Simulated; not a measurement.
# Ga4Au4Ca4, a composed functional: a self-consistent calculation at fixed positions

Program: an electronic-structure code (development build), plane waves with its own PAW datasets. The cell is strained, with displaced atoms. It was generated, and needn't be a real material.

## Input

Lengths are in Å, energies in eV and positions fractional. Keys for the starting density, mixing and convergence are left out.

```yaml
crystal:
  lattice:
    - [7.407053, 0.048494, -0.009944]
    - [0.030247, 4.656988, 0.001861]
    - [-0.01056, 0.003169, 7.848327]
  atoms:
    - { symbol: Ga, position: [0.223471, 0.267018, 0.06693] }
    - { symbol: Ga, position: [0.305228, 0.759868, 0.55223] }
    - { symbol: Ga, position: [0.711015, 0.301266, 0.428554] }
    - { symbol: Ga, position: [0.851108, 0.748815, 0.907885] }
    - { symbol: Au, position: [0.312503, 0.234375, 0.423553] }
    - { symbol: Au, position: [0.18467, 0.673807, 0.907511] }
    - { symbol: Au, position: [0.785522, 0.283414, 0.135633] }
    - { symbol: Au, position: [0.689938, 0.746027, 0.596069] }
    - { symbol: Ca, position: [0.997382, 0.233775, 0.715519] }
    - { symbol: Ca, position: [0.519358, 0.766407, 0.180428] }
    - { symbol: Ca, position: [0.50653, 0.258919, 0.788921] }
    - { symbol: Ca, position: [0.964324, 0.751302, 0.301852] }
kpoints:
  mp_grid: { grid: [3, 4, 3], shift: [0.5, 0.0, 0.5] }
magnetization:
  spin_polarized: false
scf:
  occupations: { method: fermi_dirac }
  lower_state_search: "off"
hamiltonian:
  pseudopotentials: { kind: paw }
  xc: { exchange: { b88: 0.38, rpw86: 0.62 }, correlation: lyp }
basis:
  ecutwfc: 420
```

## Result

- Free energy: -75355.4361 eV per cell, -6279.6197 eV per atom (its zero depends on the PAW datasets)
- Energy extrapolated to zero smearing: -75355.3243 eV per cell
- Valence electrons: 168
- k-points at the start of the run: 19
- Spin: not polarised

Electrons near each atom are the smooth valence density's integral over a sphere (radii in Å: Ga 1.40, Au 1.40, Ca 1.40). The spheres may overlap, only waves up to 11 Å⁻¹ are summed, and the values aren't ionic charges.

| Atom | Electrons |
|---|---|
| Ga 1 | 12.17 |
| Ga 2 | 12.09 |
| Ga 3 | 12.29 |
| Ga 4 | 12.10 |
| Au 5 | 17.90 |
| Au 6 | 18.04 |
| Au 7 | 17.95 |
| Au 8 | 17.94 |
| Ca 9 | 8.49 |
| Ca 10 | 8.44 |
| Ca 11 | 8.46 |
| Ca 12 | 8.48 |

Long-wave Fourier components of the smooth valence density, as its integral over the cell times exp(-iG·r), in electrons:

| h k l | d, Å | Re | Im |
|---|---|---|---|
| 0 0 1 | 7.848 | -3.83 | -0.56 |
| 1 0 0 | 7.407 | -0.29 | 2.83 |
| 1 0 -1 | 5.394 | 17.0 | -6.71 |
| 1 0 1 | 5.379 | 27.7 | -0.57 |
| 0 1 0 | 4.657 | -12.1 | -0.75 |
| 0 1 1 | 4.006 | -31.0 | 0.55 |
| 0 1 -1 | 4.003 | 16.7 | 1.72 |
| 1 1 0 | 3.966 | -5.28 | 4.24 |
| 0 0 2 | 3.924 | 20.6 | 0.08 |
| 1 -1 0 | 3.919 | -0.49 | -6.54 |
| 2 0 0 | 3.703 | -45.6 | 5.22 |
| 1 1 -1 | 3.541 | 10.4 | 16.2 |
| 1 1 1 | 3.538 | -4.36 | 9.50 |
| 1 -1 -1 | 3.509 | -4.22 | -0.50 |

This state isn't known to be the ground state.
